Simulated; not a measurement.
# Cl6HfTe4, r2SCAN: a self-consistent calculation at fixed positions

Program: an electronic-structure code (development build), plane waves with its own PAW datasets. The cell is disordered. It was generated, and needn't be a real material.

## Input

Lengths are in Å, energies in eV and positions fractional. Keys for the starting density, mixing and convergence are left out.

```yaml
crystal:
  lattice:
    - [7.258966, -0.733427, 1.64956]
    - [-0.505653, 7.622462, -0.376716]
    - [1.177549, -0.282939, 6.782244]
  atoms:
    - { symbol: Cl, position: [0.173149, 0.452837, 0.048747] }
    - { symbol: Cl, position: [0.357644, 0.786603, 0.173512] }
    - { symbol: Hf, position: [0.961649, 0.812522, 0.028992] }
    - { symbol: Cl, position: [0.26855, 0.141637, 0.174469] }
    - { symbol: Cl, position: [0.643581, 0.369181, 0.248824] }
    - { symbol: Cl, position: [0.905684, 0.277437, 0.430712] }
    - { symbol: Cl, position: [0.564574, 0.022592, 0.430224] }
    - { symbol: Te, position: [0.636858, 0.490804, 0.824635] }
    - { symbol: Te, position: [0.170381, 0.187884, 0.665471] }
    - { symbol: Te, position: [0.672961, 0.049172, 0.835813] }
    - { symbol: Te, position: [0.367243, 0.628025, 0.576856] }
kpoints:
  mp_grid: { grid: [3, 3, 3], shift: [0.0, 0.0, 0.5] }
magnetization:
  spin_polarized: false
scf:
  occupations: { method: fermi_dirac }
  lower_state_search: "off"
hamiltonian:
  pseudopotentials: { kind: paw }
  xc: r2scan
basis:
  ecutwfc: 500
```

## Result

- Free energy: -50208.0914 eV per cell, -4564.3719 eV per atom (its zero depends on the PAW datasets)
- Energy extrapolated to zero smearing: -50207.9081 eV per cell
- Valence electrons: 132
- k-points at the start of the run: 14
- Spin: not polarised

Electrons near each atom are the smooth valence density's integral over a sphere (radii in Å: Cl 1.28, Hf 1.40, Te 1.40). The spheres may overlap, only waves up to 11 Å⁻¹ are summed, and the values aren't ionic charges.

| Atom | Electrons |
|---|---|
| Cl 1 | 6.05 |
| Cl 2 | 6.08 |
| Hf 3 | 23.27 |
| Cl 4 | 6.07 |
| Cl 5 | 6.06 |
| Cl 6 | 6.05 |
| Cl 7 | 6.07 |
| Te 8 | 13.70 |
| Te 9 | 13.70 |
| Te 10 | 13.71 |
| Te 11 | 13.71 |

Long-wave Fourier components of the smooth valence density, as its integral over the cell times exp(-iG·r), in electrons:

| h k l | d, Å | Re | Im |
|---|---|---|---|
| 0 1 0 | 7.528 | 4.12 | 1.39 |
| 1 0 0 | 6.824 | -1.91 | 0.19 |
| 0 0 1 | 6.348 | 17.1 | 14.7 |
| 1 0 1 | 5.885 | 12.7 | 7.35 |
| 1 -1 0 | 5.468 | 11.2 | -0.47 |
| 1 -1 1 | 5.045 | 0.75 | -16.2 |
| 0 1 -1 | 4.945 | -0.03 | 22.6 |
| 0 1 1 | 4.766 | 14.0 | 16.4 |
| 1 1 0 | 4.725 | 12.3 | 9.11 |
| 1 1 1 | 4.313 | 0.08 | 30.7 |
| 1 0 -1 | 3.962 | 23.9 | 22.0 |
| 0 2 0 | 3.764 | -3.42 | -5.17 |
| 2 0 1 | 3.630 | 28.7 | -17.9 |
| 1 -1 -1 | 3.598 | 20.6 | -36.3 |

This state isn't known to be the ground state.
